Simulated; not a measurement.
# Pr2O6Co2, r2SCAN: a self-consistent calculation at fixed positions

Program: an electronic-structure code (development build), plane waves with its own PAW datasets. The cell matches entry 4124853 of the Crystallography Open Database, at 0.984 times its volume per atom.

## Input

Lengths are in Å, energies in eV and positions fractional. Keys for the starting density, mixing and convergence are left out.

```yaml
crystal:
  lattice:
    - [3.75917382, 0.0, 0.0]
    - [0.0, 3.75917382, 0.0]
    - [0.0, 0.0, 7.51834764]
  atoms:
    - { symbol: Pr, position: [0.0, 0.0, 0.0], spin: 2.0 }
    - { symbol: Pr, position: [0.0, 0.0, 0.5], spin: 2.0 }
    - { symbol: O, position: [0.5, 0.5, 0.0], spin: 0.0 }
    - { symbol: O, position: [0.5, 0.5, 0.5], spin: 0.0 }
    - { symbol: O, position: [0.0, 0.5, 0.25], spin: 0.0 }
    - { symbol: O, position: [0.0, 0.5, 0.75], spin: 0.0 }
    - { symbol: O, position: [0.5, 0.0, 0.25], spin: 0.0 }
    - { symbol: O, position: [0.5, 0.0, 0.75], spin: 0.0 }
    - { symbol: Co, position: [0.5, 0.5, 0.25], spin: 3.0 }
    - { symbol: Co, position: [0.5, 0.5, 0.75], spin: 3.0 }
kpoints:
  mp_grid: { grid: [5, 5, 3], shift: [0.0, 0.0, 0.5] }
magnetization:
  spin_polarized: true
scf:
  occupations: { method: fermi_dirac }
hamiltonian:
  pseudopotentials: { kind: paw }
  xc: r2scan
basis:
  ecutwfc: 500
```

## Result

- Free energy: -27581.0913 eV per cell, -2758.1091 eV per atom (its zero depends on the PAW datasets)
- Energy extrapolated to zero smearing: -27581.0593 eV per cell
- Valence electrons: 96
- k-points at the start of the run: 38 (the crystal's symmetry wasn't imposed)
- Spin: collinear
- Total spin moment of the cell: about 3.9 μB

Electrons near each atom are the smooth valence density's integral over a sphere (radii in Å: Pr 1.40, O 0.95, Co 1.39). The spheres may overlap, only waves up to 11 Å⁻¹ are summed, and the values aren't ionic charges. The spin moments are the program's own, from other spheres that don't overlap.

| Atom | Electrons | Spin moment, μB |
|---|---|---|
| Pr 1 | 10.30 | 1.93 |
| Pr 2 | 10.30 | 1.93 |
| O 3 | 5.77 | -0.02 |
| O 4 | 5.77 | -0.02 |
| O 5 | 5.77 | -0.02 |
| O 6 | 5.77 | -0.02 |
| O 7 | 5.77 | -0.02 |
| O 8 | 5.77 | -0.02 |
| Co 9 | 18.21 | 0.01 |
| Co 10 | 18.21 | 0.01 |

Long-wave Fourier components of the smooth valence density, as its integral over the cell times exp(-iG·r), in electrons:

| h k l | d, Å | Re | Im |
|---|---|---|---|
| 0 0 2 | 3.759 | -22.9 | 0.00 |
| 0 1 0 | 3.759 | -22.9 | 0.00 |
| 1 0 0 | 3.759 | -22.9 | 0.00 |
| 0 1 2 | 2.658 | 24.3 | 0.00 |
| 0 1 -2 | 2.658 | 24.2 | 0.00 |
| 1 0 2 | 2.658 | 24.3 | 0.00 |
| 1 0 -2 | 2.658 | 24.2 | 0.00 |
| 1 1 0 | 2.658 | 24.3 | 0.00 |
| 1 -1 0 | 2.658 | 24.2 | 0.00 |
| 1 1 2 | 2.170 | 6.16 | 0.00 |
| 1 1 -2 | 2.170 | 6.04 | 0.00 |
| 1 -1 2 | 2.170 | 6.04 | 0.00 |
| 1 -1 -2 | 2.170 | 6.04 | 0.00 |
| 0 0 4 | 1.880 | 38.5 | 0.00 |

This state isn't known to be the ground state. An open f shell has many self-consistent states, and a run often ends in a higher one.
